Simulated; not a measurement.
# Dy2P2, PBE +U: a self-consistent calculation at fixed positions

Program: an electronic-structure code (development build), plane waves with its own PAW datasets. The cell is a known structure type with other elements put in, at an estimated volume. It was generated, and needn't be a real material.

## Input

Lengths are in Å, energies in eV and positions fractional. Keys for the starting density, mixing and convergence are left out.

```yaml
crystal:
  lattice:
    - [5.68948142, 2.84474071, 2.84474071]
    - [2.84474071, 5.68948142, 2.84474071]
    - [2.84474071, 2.84474071, 5.68948142]
  atoms:
    - { symbol: Dy, position: [0.0, 0.0, 0.0], spin: 5.0 }
    - { symbol: Dy, position: [0.5, 0.5, 0.5], spin: 5.0 }
    - { symbol: P, position: [0.25, 0.25, 0.25] }
    - { symbol: P, position: [0.75, 0.75, 0.75] }
kpoints:
  mp_grid: { grid: [5, 5, 5], shift: [0.0, 0.0, 0.0] }
magnetization:
  spin_polarized: true
scf:
  occupations: { method: gaussian, width: 0.0158 }
hamiltonian:
  pseudopotentials: { kind: paw }
  xc: pbe
  hubbard:
    projectors: all-electron-ortho-atomic
    sites: [{ species: Dy, l: f, u_eff: 3.49 }]
basis:
  ecutwfc: 420
```

## Result

- Free energy: -22727.4164 eV per cell, -5681.8541 eV per atom (its zero depends on the PAW datasets)
- Energy extrapolated to zero smearing: -22727.4163 eV per cell
- Valence electrons: 50
- k-points at the start of the run: 63 (the crystal's symmetry wasn't imposed)
- Spin: collinear
- Total spin moment of the cell: about 10.0 μB

Electrons near each atom are the smooth valence density's integral over a sphere (radii in Å: Dy 1.40, P 1.39). The spheres may overlap, only waves up to 11 Å⁻¹ are summed, and the values aren't ionic charges. The spin moments are the program's own, from other spheres that don't overlap.

| Atom | Electrons | Spin moment, μB |
|---|---|---|
| Dy 1 | 17.72 | 4.98 |
| Dy 2 | 17.72 | 4.98 |
| P 3 | 4.60 | -0.05 |
| P 4 | 4.60 | -0.05 |

Long-wave Fourier components of the smooth valence density, as its integral over the cell times exp(-iG·r), in electrons:

| h k l | d, Å | Re | Im |
|---|---|---|---|
| 0 1 1 | 3.285 | 22.1 | 0.00 |
| 1 0 1 | 3.285 | 22.1 | 0.00 |
| 1 1 0 | 3.285 | 22.1 | 0.00 |
| 2 2 2 | 3.285 | 22.1 | 0.00 |
| 1 1 2 | 2.845 | 27.2 | 0.00 |
| 1 2 1 | 2.845 | 27.2 | 0.00 |
| 2 1 1 | 2.845 | 27.2 | 0.00 |
| 0 1 -1 | 2.011 | 17.8 | 0.00 |
| 1 0 -1 | 2.011 | 17.8 | 0.00 |
| 1 -1 0 | 2.011 | 17.8 | 0.00 |
| 2 3 3 | 2.011 | 17.7 | 0.00 |
| 3 2 3 | 2.011 | 17.8 | 0.00 |
| 3 3 2 | 2.011 | 17.8 | 0.00 |
| 1 0 2 | 1.923 | -0.03 | 0.00 |

This state isn't known to be the ground state. An open f shell has many self-consistent states, and a run often ends in a higher one.
